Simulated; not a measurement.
# Sn2Mg2Sr, HSE06: a self-consistent calculation at fixed positions

Program: an electronic-structure code (development build), plane waves with its own PAW datasets. The cell is a known structure type with other elements put in, at an estimated volume. It was generated, and needn't be a real material.

## Input

Lengths are in Å, energies in eV and positions fractional. Keys for the starting density, mixing and convergence are left out.

```yaml
crystal:
  lattice:
    - [2.065091, 3.576842, 0.0]
    - [-2.065091, 3.576842, 0.0]
    - [0.0, -2.384561, 8.752891]
  atoms:
    - { symbol: Sn, position: [0.0, 0.0, 0.0] }
    - { symbol: Sn, position: [0.5831, 0.5831, 0.7493] }
    - { symbol: Mg, position: [0.3848, 0.3848, 0.1544] }
    - { symbol: Mg, position: [0.2, 0.2, 0.6] }
    - { symbol: Sr, position: [0.7918, 0.7918, 0.3754] }
kpoints:
  mp_grid: { grid: [3, 3, 1], shift: [0, 0, 0] }
magnetization:
  spin_polarized: false
scf:
  occupations: { method: cold, width: 0.0504 }
hamiltonian:
  pseudopotentials: { kind: paw }
  xc: hse06
basis:
  ecutwfc: 420
```

## Result

The hybrid ran on the mesh above. Its free energy and density were then corrected to a 5×5×2 mesh, by adding the change that a PBE run showed between the two meshes.

- Free energy: -19449.5371 eV per cell, -3889.9074 eV per atom (its zero depends on the PAW datasets)
- Valence electrons: 58
- k-points at the start of the run: 4
- Spin: not polarised

Electrons near each atom are the smooth valence density's integral over a sphere (radii in Å: Sn 1.40, Mg 1.40, Sr 1.40). The spheres may overlap, only waves up to 11 Å⁻¹ are summed, and the values aren't ionic charges.

| Atom | Electrons |
|---|---|
| Sn 1 | 12.24 |
| Sn 2 | 12.26 |
| Mg 3 | 9.13 |
| Mg 4 | 9.14 |
| Sr 5 | 8.13 |

Long-wave Fourier components of the smooth valence density, as its integral over the cell times exp(-iG·r), in electrons:

| h k l | d, Å | Re | Im |
|---|---|---|---|
| 0 0 1 | 8.753 | 4.33 | 4.48 |
| 0 0 2 | 4.376 | -0.40 | -9.05 |
| 0 1 0 | 3.544 | -0.70 | -2.38 |
| 1 0 0 | 3.544 | -0.70 | -2.38 |
| 1 1 -1 | 3.544 | -0.69 | 2.37 |
| 0 1 -1 | 3.451 | 3.95 | 2.18 |
| 1 0 -1 | 3.451 | 3.95 | 2.18 |
| 1 1 0 | 3.451 | 3.92 | -2.17 |
| 0 1 1 | 3.141 | 1.89 | -2.90 |
| 1 0 1 | 3.141 | 1.89 | -2.90 |
| 1 1 -2 | 3.141 | 1.89 | 2.90 |
| 0 1 -2 | 2.956 | 32.4 | -8.41 |
| 1 0 -2 | 2.956 | 32.4 | -8.41 |
| 1 1 1 | 2.956 | 32.5 | 8.42 |

This state isn't known to be the ground state.
